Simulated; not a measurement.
# N2CaC, PBE0: a self-consistent calculation at fixed positions

Program: an electronic-structure code (development build), plane waves with its own PAW datasets. The cell is strained, with displaced atoms. It was generated, and needn't be a real material.

## Input

Lengths are in Å, energies in eV and positions fractional. Keys for the starting density, mixing and convergence are left out.

```yaml
crystal:
  lattice:
    - [1.315638, -3.716551, 0.00033]
    - [-0.060372, 2.081754, -3.223987]
    - [4.048667, 3.614579, 0.040039]
  atoms:
    - { symbol: "N", position: [0.433982, 0.58223, 0.27161] }
    - { symbol: "N", position: [0.583779, 0.425767, 0.73281] }
    - { symbol: Ca, position: [0.987736, 0.98886, 0.006268] }
    - { symbol: C, position: [0.492306, 0.493111, 0.494288] }
kpoints:
  mp_grid: { grid: [4, 4, 2], shift: [0, 0, 0] }
magnetization:
  spin_polarized: false
scf:
  occupations: { method: fermi_dirac }
hamiltonian:
  pseudopotentials: { kind: paw }
  xc: pbe0
basis:
  ecutwfc: 420
```

## Result

The hybrid ran on the mesh above. Its free energy and density were then corrected to a 6×6×4 mesh, by adding the change that a PBE run showed between the two meshes.

- Free energy: -2839.1366 eV per cell, -709.7841 eV per atom (its zero depends on the PAW datasets)
- Valence electrons: 24
- k-points at the start of the run: 20
- Spin: not polarised

Electrons near each atom are the smooth valence density's integral over a sphere (radii in Å: N 1.02, Ca 1.40, C 1.06). The spheres may overlap, only waves up to 11 Å⁻¹ are summed, and the values aren't ionic charges.

| Atom | Electrons |
|---|---|
| N 1 | 5.66 |
| N 2 | 5.48 |
| Ca 3 | 8.33 |
| C 4 | 5.93 |

Long-wave Fourier components of the smooth valence density, as the integral over the cell of the density times exp(-iG·r), in electrons:

| h k l | d, Å | Re | Im |
|---|---|---|---|
| 0 0 1 | 4.935 | 3.50 | -0.33 |
| 1 -1 -1 | 3.299 | -3.10 | 0.48 |
| 1 0 0 | 3.268 | -3.13 | 0.72 |
| 0 1 0 | 3.229 | -3.03 | 0.50 |
| 1 0 -1 | 3.107 | 12.0 | 0.51 |
| 1 -1 0 | 3.082 | 12.1 | -0.06 |
| 0 1 1 | 2.967 | 11.7 | 0.19 |
| 0 1 -1 | 2.497 | 4.28 | 0.52 |
| 1 -1 -2 | 2.495 | 4.29 | 0.27 |
| 0 0 2 | 2.467 | 0.60 | -0.08 |
| 1 0 1 | 2.456 | 4.33 | 0.48 |
| 1 0 -2 | 2.260 | 6.72 | 0.64 |
| 1 -1 1 | 2.232 | 6.60 | -0.42 |
| 0 1 2 | 2.165 | 6.32 | -0.43 |

This state isn't known to be the ground state.
